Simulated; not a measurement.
# Os8Se16, r2SCAN: a self-consistent calculation at fixed positions

Program: an electronic-structure code (development build), plane waves with its own PAW datasets. The cell is a slab in vacuum. It was generated, and needn't be a real material.

## Input

Lengths are in Å, energies in eV and positions fractional. Keys for the starting density, mixing and convergence are left out.

```yaml
crystal:
  lattice:
    - [6.009962, 0.0, 0.0]
    - [0.264075, 8.475154, 0.0]
    - [0.0, 0.0, 24.67209844]
  atoms:
    - { symbol: Os, position: [0.003364, 0.952791, 0.34451873] }
    - { symbol: Os, position: [0.040497, 0.452145, 0.52567597] }
    - { symbol: Os, position: [0.519831, 0.192109, 0.43209971] }
    - { symbol: Os, position: [0.567965, 0.687566, 0.61140343] }
    - { symbol: Os, position: [0.013613, 0.441488, 0.3486239] }
    - { symbol: Os, position: [0.041729, 0.952054, 0.52034051] }
    - { symbol: Os, position: [0.508716, 0.710148, 0.4386753] }
    - { symbol: Os, position: [0.561821, 0.196639, 0.61025263] }
    - { symbol: Se, position: [0.413747, 0.940705, 0.4838744] }
    - { symbol: Se, position: [0.429088, 0.455291, 0.65548127] }
    - { symbol: Se, position: [0.894633, 0.693446, 0.47675999] }
    - { symbol: Se, position: [0.94312, 0.193242, 0.65412085] }
    - { symbol: Se, position: [0.614226, 0.822176, 0.34665924] }
    - { symbol: Se, position: [0.645252, 0.337913, 0.52384355] }
    - { symbol: Se, position: [0.14527, 0.30478, 0.43239585] }
    - { symbol: Se, position: [0.172007, 0.807831, 0.60699297] }
    - { symbol: Se, position: [0.635909, 0.443324, 0.386608] }
    - { symbol: Se, position: [0.678669, 0.933904, 0.56823863] }
    - { symbol: Se, position: [0.132983, 0.686032, 0.38738317] }
    - { symbol: Se, position: [0.184217, 0.198156, 0.56703789] }
    - { symbol: Se, position: [0.378286, 0.069184, 0.34652419] }
    - { symbol: Se, position: [0.438042, 0.562789, 0.52712361] }
    - { symbol: Se, position: [0.899981, 0.079171, 0.43654464] }
    - { symbol: Se, position: [0.957269, 0.588516, 0.61720526] }
kpoints:
  mp_grid: { grid: [3, 2, 1], shift: [0.0, 0.5, 0.0] }
magnetization:
  spin_polarized: false
scf:
  occupations: { method: methfessel_paxton, width: 0.0308 }
  lower_state_search: "off"
hamiltonian:
  pseudopotentials: { kind: paw }
  xc: r2scan
efield:
  axis: 3
  dipole_correction: true
basis:
  ecutwfc: 500
```

## Result

- Free energy: -178822.3499 eV per cell, -7450.9312 eV per atom (its zero depends on the PAW datasets)
- Energy extrapolated to zero smearing: -178822.3507 eV per cell
- Valence electrons: 384
- k-points at the start of the run: 3
- Spin: not polarised

Electrons near each atom are the smooth valence density's integral over a sphere (radii in Å: Os 1.40, Se 1.40). The spheres may overlap, only waves up to 11 Å⁻¹ are summed, and the values aren't ionic charges.

| Atom | Electrons |
|---|---|
| Os 1 | 14.64 |
| Os 2 | 14.85 |
| Os 3 | 14.96 |
| Os 4 | 14.94 |
| Os 5 | 14.70 |
| Os 6 | 14.98 |
| Os 7 | 14.98 |
| Os 8 | 14.77 |
| Se 9 | 15.41 |
| Se 10 | 15.03 |
| Se 11 | 15.17 |
| Se 12 | 14.90 |
| Se 13 | 15.04 |
| Se 14 | 15.26 |
| Se 15 | 15.24 |
| Se 16 | 15.15 |
| Se 17 | 15.13 |
| Se 18 | 15.27 |
| Se 19 | 15.12 |
| Se 20 | 15.18 |
| Se 21 | 15.12 |
| Se 22 | 15.33 |
| Se 23 | 15.25 |
| Se 24 | 15.17 |

Long-wave Fourier components of the smooth valence density, as the integral over the cell of the density times exp(-iG·r), in electrons:

| h k l | d, Å | Re | Im |
|---|---|---|---|
| 0 0 1 | 24.672 | -308 | -12.1 |
| 0 0 2 | 12.336 | 134 | 9.70 |
| 0 1 0 | 8.475 | -1.52 | 1.77 |
| 0 0 3 | 8.224 | 22.9 | 5.73 |
| 0 1 1 | 8.015 | 11.4 | -20.7 |
| 0 1 -1 | 8.015 | -8.46 | 15.9 |
| 0 1 2 | 6.985 | -7.13 | 20.7 |
| 0 1 -2 | 6.985 | 6.88 | -15.1 |
| 0 0 4 | 6.168 | -80.2 | -18.4 |
| 1 0 0 | 6.007 | -1.72 | -1.24 |
| 0 1 3 | 5.902 | -11.1 | -0.18 |
| 0 1 -3 | 5.902 | 3.53 | -0.75 |
| 1 0 1 | 5.837 | 1.35 | -4.05 |
| 1 0 -1 | 5.837 | 4.63 | 5.26 |

This state isn't known to be the ground state.
